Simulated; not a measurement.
# PrZn, r2SCAN +U: a self-consistent calculation at fixed positions

Program: an electronic-structure code (development build), plane waves with its own PAW datasets. The cell is a known structure type with other elements put in, at an estimated volume. It was generated, and needn't be a real material.

## Input

Lengths are in Å, energies in eV and positions fractional. Keys for the starting density, mixing and convergence are left out.

```yaml
crystal:
  lattice:
    - [3.887103, 0.0, 0.0]
    - [0.0, 3.887103, 0.0]
    - [0.0, 0.0, 3.887103]
  atoms:
    - { symbol: Pr, position: [0.0, 0.0, 0.0] }
    - { symbol: Zn, position: [0.5, 0.5, 0.5] }
kpoints:
  mp_grid: { grid: [5, 5, 5], shift: [0.0, 0.0, 0.0] }
magnetization:
  spin_polarized: false
scf:
  occupations: { method: fermi_dirac, width: 0.1013 }
hamiltonian:
  pseudopotentials: { kind: paw }
  xc: r2scan
  hubbard:
    projectors: all-electron-ortho-atomic
    sites: [{ species: Pr, l: f, u_eff: 4.54 }]
basis:
  ecutwfc: 500
```

## Result

- Free energy: -10272.3886 eV per cell, -5136.1943 eV per atom (its zero depends on the PAW datasets)
- Energy extrapolated to zero smearing: -10272.3516 eV per cell
- Valence electrons: 25
- k-points at the start of the run: 10
- Spin: not polarised

Electrons near each atom are the smooth valence density's integral over a sphere (radii in Å: Pr 1.40, Zn 1.40). The spheres may overlap, only waves up to 11 Å⁻¹ are summed, and the values aren't ionic charges.

| Atom | Electrons |
|---|---|
| Pr 1 | 10.27 |
| Zn 2 | 11.11 |

Eigenvalues of the Hubbard occupation matrices (for one spin):

- Pr 1 4f: 0.00 0.00 0.00 0.01 0.01 0.01 0.99

Long-wave Fourier components of the smooth valence density, as its integral over the cell times exp(-iG·r), in electrons:

| h k l | d, Å | Re | Im |
|---|---|---|---|
| 0 0 1 | 3.887 | -2.15 | 0.00 |
| 0 1 0 | 3.887 | -2.15 | 0.00 |
| 1 0 0 | 3.887 | -2.15 | 0.00 |
| 0 1 1 | 2.749 | 12.8 | 0.00 |
| 0 1 -1 | 2.749 | 12.8 | 0.00 |
| 1 0 1 | 2.749 | 12.8 | 0.00 |
| 1 0 -1 | 2.749 | 12.8 | 0.00 |
| 1 1 0 | 2.749 | 12.8 | 0.00 |
| 1 -1 0 | 2.749 | 12.8 | 0.00 |
| 1 1 1 | 2.244 | -3.55 | 0.00 |
| 1 1 -1 | 2.244 | -3.55 | 0.00 |
| 1 -1 1 | 2.244 | -3.55 | 0.00 |
| 1 -1 -1 | 2.244 | -3.55 | 0.00 |
| 0 0 2 | 1.944 | 8.38 | 0.00 |

This state isn't known to be the ground state.
